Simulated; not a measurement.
# Te10Hf2, a composed functional: a self-consistent calculation at fixed positions

Program: an electronic-structure code (development build), plane waves with its own PAW datasets. The cell is a known structure type with other elements put in, at an estimated volume, with no exact symmetry. It was generated, and needn't be a real material.

## Input

Lengths are in Å, energies in eV and positions fractional. Keys for the starting density, mixing and convergence are left out.

```yaml
crystal:
  lattice:
    - [4.08835987, 0.01738855, -0.0378758]
    - [2.01247775, -7.50559182, -0.01254462]
    - [0.13084992, 0.01211438, -13.91368551]
  atoms:
    - { symbol: Te, position: [0.664174, 0.66486, 0.739439] }
    - { symbol: Te, position: [0.342635, 0.339405, 0.252625] }
    - { symbol: Te, position: [0.236241, 0.58574, 0.560802] }
    - { symbol: Te, position: [0.841454, 0.416319, 0.062986] }
    - { symbol: Te, position: [0.777874, 0.417769, 0.43407] }
    - { symbol: Te, position: [0.220389, 0.563549, 0.94786] }
    - { symbol: Hf, position: [0.358662, 0.33703, 0.75954] }
    - { symbol: Hf, position: [0.719356, 0.601559, 0.252139] }
    - { symbol: Te, position: [0.916502, 0.153684, 0.866774] }
    - { symbol: Te, position: [0.060302, 0.838833, 0.351516] }
    - { symbol: Te, position: [0.060527, 0.861474, 0.140692] }
    - { symbol: Te, position: [0.916111, 0.139184, 0.661651] }
kpoints:
  mp_grid: { grid: [5, 3, 2], shift: [0.0, 0.5, 0.0] }
magnetization:
  spin_polarized: false
scf:
  occupations: { method: fermi_dirac, width: 0.0154 }
  lower_state_search: "off"
hamiltonian:
  pseudopotentials: { kind: paw }
  xc: { exchange: { rpw86: 0.84, pbe: 0.16 }, correlation: lyp }
basis:
  ecutwfc: 420
```

## Result

- Free energy: -101734.4750 eV per cell, -8477.8729 eV per atom (its zero depends on the PAW datasets)
- Energy extrapolated to zero smearing: -101734.4750 eV per cell
- Valence electrons: 212
- k-points at the start of the run: 16
- Spin: not polarised

Electrons near each atom are the smooth valence density's integral over a sphere (radii in Å: Te 1.40, Hf 1.40). The spheres may overlap, only waves up to 11 Å⁻¹ are summed, and the values aren't ionic charges.

| Atom | Electrons |
|---|---|
| Te 1 | 14.06 |
| Te 2 | 14.20 |
| Te 3 | 14.01 |
| Te 4 | 14.13 |
| Te 5 | 14.10 |
| Te 6 | 14.11 |
| Hf 7 | 23.88 |
| Hf 8 | 23.91 |
| Te 9 | 14.15 |
| Te 10 | 14.08 |
| Te 11 | 14.04 |
| Te 12 | 14.16 |

Long-wave Fourier components of the smooth valence density, as its integral over the cell times exp(-iG·r), in electrons:

| h k l | d, Å | Re | Im |
|---|---|---|---|
| 0 0 1 | 13.912 | 3.09 | -1.30 |
| 0 1 0 | 7.514 | -62.9 | -6.93 |
| 0 0 2 | 6.956 | -49.3 | 2.32 |
| 0 1 -1 | 6.616 | -34.7 | -14.4 |
| 0 1 1 | 6.607 | 36.6 | 2.54 |
| 0 1 -2 | 5.109 | -4.60 | 8.61 |
| 0 1 2 | 5.100 | 7.92 | 2.85 |
| 0 0 3 | 4.637 | 5.56 | -2.66 |
| 1 0 0 | 3.953 | 23.6 | 5.68 |
| 0 1 -3 | 3.949 | 14.1 | 11.4 |
| 0 1 3 | 3.943 | -16.6 | -1.30 |
| 1 1 0 | 3.936 | 25.4 | 3.78 |
| 1 0 1 | 3.821 | 22.4 | -13.9 |
| 1 1 1 | 3.805 | -19.9 | 4.60 |

This state isn't known to be the ground state.
